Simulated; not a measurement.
# SiFe2V, r2SCAN0: a self-consistent calculation at fixed positions

Program: an electronic-structure code (development build), plane waves with its own PAW datasets. The cell matches entry 1539793 of the Crystallography Open Database, at 1.035 times its volume per atom.

## Input

Lengths are in Å, energies in eV and positions fractional. Keys for the starting density, mixing and convergence are left out.

```yaml
crystal:
  lattice:
    - [0.0, 2.847365, 2.847365]
    - [2.847365, 0.0, 2.847365]
    - [2.847365, 2.847365, 0.0]
  atoms:
    - { symbol: Si, position: [0.5, 0.5, 0.5] }
    - { symbol: Fe, position: [0.25, 0.25, 0.25] }
    - { symbol: Fe, position: [0.75, 0.75, 0.75] }
    - { symbol: V, position: [0.0, 0.0, 0.0] }
kpoints:
  mp_grid: { grid: [3, 3, 3], shift: [0, 0, 0] }
magnetization:
  spin_polarized: false
scf:
  occupations: { method: fermi_dirac, width: 0.0573 }
hamiltonian:
  pseudopotentials: { kind: paw }
  xc: r2scan0
basis:
  ecutwfc: 500
```

## Result

The hybrid ran on the mesh above. Its free energy and density were then corrected to a 6×6×6 mesh, by adding the change that an r2SCAN run showed between the two meshes.

- Free energy: -12519.2320 eV per cell, -3129.8080 eV per atom (its zero depends on the PAW datasets)
- Valence electrons: 49
- k-points at the start of the run: 4
- Spin: not polarised

Electrons near each atom are the smooth valence density's integral over a sphere (radii in Å: Si 1.40, Fe 1.40, V 1.40). The spheres may overlap, only waves up to 11 Å⁻¹ are summed, and the values aren't ionic charges.

| Atom | Electrons |
|---|---|
| Si 1 | 3.82 |
| Fe 2 | 16.30 |
| Fe 3 | 16.30 |
| V 4 | 12.56 |

Long-wave Fourier components of the smooth valence density, as its integral over the cell times exp(-iG·r), in electrons:

| h k l | d, Å | Re | Im |
|---|---|---|---|
| 0 1 0 | 3.288 | 7.48 | 0.00 |
| 1 0 0 | 3.288 | 7.48 | 0.00 |
| 0 0 1 | 3.288 | 7.48 | 0.00 |
| 1 1 1 | 3.288 | 7.48 | 0.00 |
| 0 1 1 | 2.847 | -13.5 | 0.00 |
| 1 0 1 | 2.847 | -13.5 | 0.00 |
| 1 1 0 | 2.847 | -13.5 | 0.00 |
| 1 -1 0 | 2.013 | 22.4 | 0.00 |
| 0 1 -1 | 2.013 | 22.4 | 0.00 |
| 1 0 -1 | 2.013 | 22.4 | 0.00 |
| 1 2 1 | 2.013 | 22.4 | 0.00 |
| 2 1 1 | 2.013 | 22.4 | 0.00 |
| 1 1 2 | 2.013 | 22.4 | 0.00 |
| 0 2 1 | 1.717 | 4.75 | 0.00 |

A later search on this cell and these settings reached a state 63 meV per atom lower, so the state above isn't the ground state.
